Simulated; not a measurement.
# Fe2Si2O6, PBE: a self-consistent calculation at fixed positions

Program: an electronic-structure code (development build), plane waves with its own PAW datasets. The cell matches entry 1550517 of the Crystallography Open Database, at 1.023 times its volume per atom.

## Input

Lengths are in Å, energies in eV and positions fractional. Keys for the starting density, mixing and convergence are left out.

```yaml
crystal:
  lattice:
    - [5.08004978, 2.76021749, 0.0]
    - [5.08004978, -2.76021749, 0.0]
    - [0.0, 0.0, -2.51432736]
  symmetry: { detect: false, time_reversal: true }
  atoms:
    - { symbol: Fe, position: [0.5, 0.0, 0.0], spin: 4.0 }
    - { symbol: Fe, position: [0.0, 0.5, 0.0], spin: -4.0 }
    - { symbol: Si, position: [0.0, 0.0, 0.0] }
    - { symbol: Si, position: [0.5, 0.5, 0.5] }
    - { symbol: O, position: [0.702, 0.298, 0.0] }
    - { symbol: O, position: [0.298, 0.702, 0.0] }
    - { symbol: O, position: [0.336, 0.336, 0.5] }
    - { symbol: O, position: [0.664, 0.664, 0.5] }
    - { symbol: O, position: [0.115, 0.115, 0.5] }
    - { symbol: O, position: [0.885, 0.885, 0.5] }
kpoints:
  mp_grid: { grid: [4, 4, 7], shift: [0.0, 0.0, 0.5] }
magnetization:
  spin_polarized: true
scf:
  occupations: { method: fermi_dirac }
  lower_state_search: standard
hamiltonian:
  pseudopotentials: { kind: paw }
  xc: pbe
basis:
  ecutwfc: 420
```

## Result

- Free energy: -13636.2819 eV per cell, -1363.6282 eV per atom (its zero depends on the PAW datasets)
- Energy extrapolated to zero smearing: -13636.2418 eV per cell
- Valence electrons: 76
- k-points at the start of the run: 58
- Spin: collinear
- Total spin moment of the cell: about -8.0 μB

Electrons near each atom are the smooth valence density's integral over a sphere (radii in Å: Fe 1.40, Si 1.40, O 0.95). The spheres may overlap, only waves up to 11 Å⁻¹ are summed, and the values aren't ionic charges. The spin moments are the program's own, from other spheres that don't overlap.

| Atom | Electrons | Spin moment, μB |
|---|---|---|
| Fe 1 | 15.89 | -3.31 |
| Fe 2 | 15.89 | -3.31 |
| Si 3 | 8.46 | -0.01 |
| Si 4 | 8.77 | 0.00 |
| O 5 | 6.22 | -0.03 |
| O 6 | 6.22 | -0.03 |
| O 7 | 5.99 | -0.18 |
| O 8 | 5.99 | -0.18 |
| O 9 | 6.02 | -0.12 |
| O 10 | 6.02 | -0.12 |

Long-wave Fourier components of the smooth valence density, as the integral over the cell of the density times exp(-iG·r), in electrons:

| h k l | d, Å | Re | Im |
|---|---|---|---|
| 1 1 0 | 5.080 | -15.9 | 0.00 |
| 0 1 0 | 4.851 | -0.70 | 0.00 |
| 1 0 0 | 4.851 | -0.70 | 0.00 |
| 1 2 0 | 2.887 | 1.34 | 0.00 |
| 2 1 0 | 2.887 | 1.34 | 0.00 |
| 1 -1 0 | 2.760 | -10.1 | 0.00 |
| 2 2 0 | 2.540 | 17.5 | 0.00 |
| 0 0 1 | 2.514 | 12.4 | 0.00 |
| 0 2 0 | 2.425 | 11.9 | 0.00 |
| 2 0 0 | 2.425 | 11.9 | 0.00 |
| 1 1 1 | 2.253 | -9.11 | 0.00 |
| 1 1 -1 | 2.253 | -9.11 | 0.00 |
| 0 1 1 | 2.232 | -3.24 | 0.00 |
| 0 1 -1 | 2.232 | -3.24 | 0.00 |

This state isn't known to be the ground state.
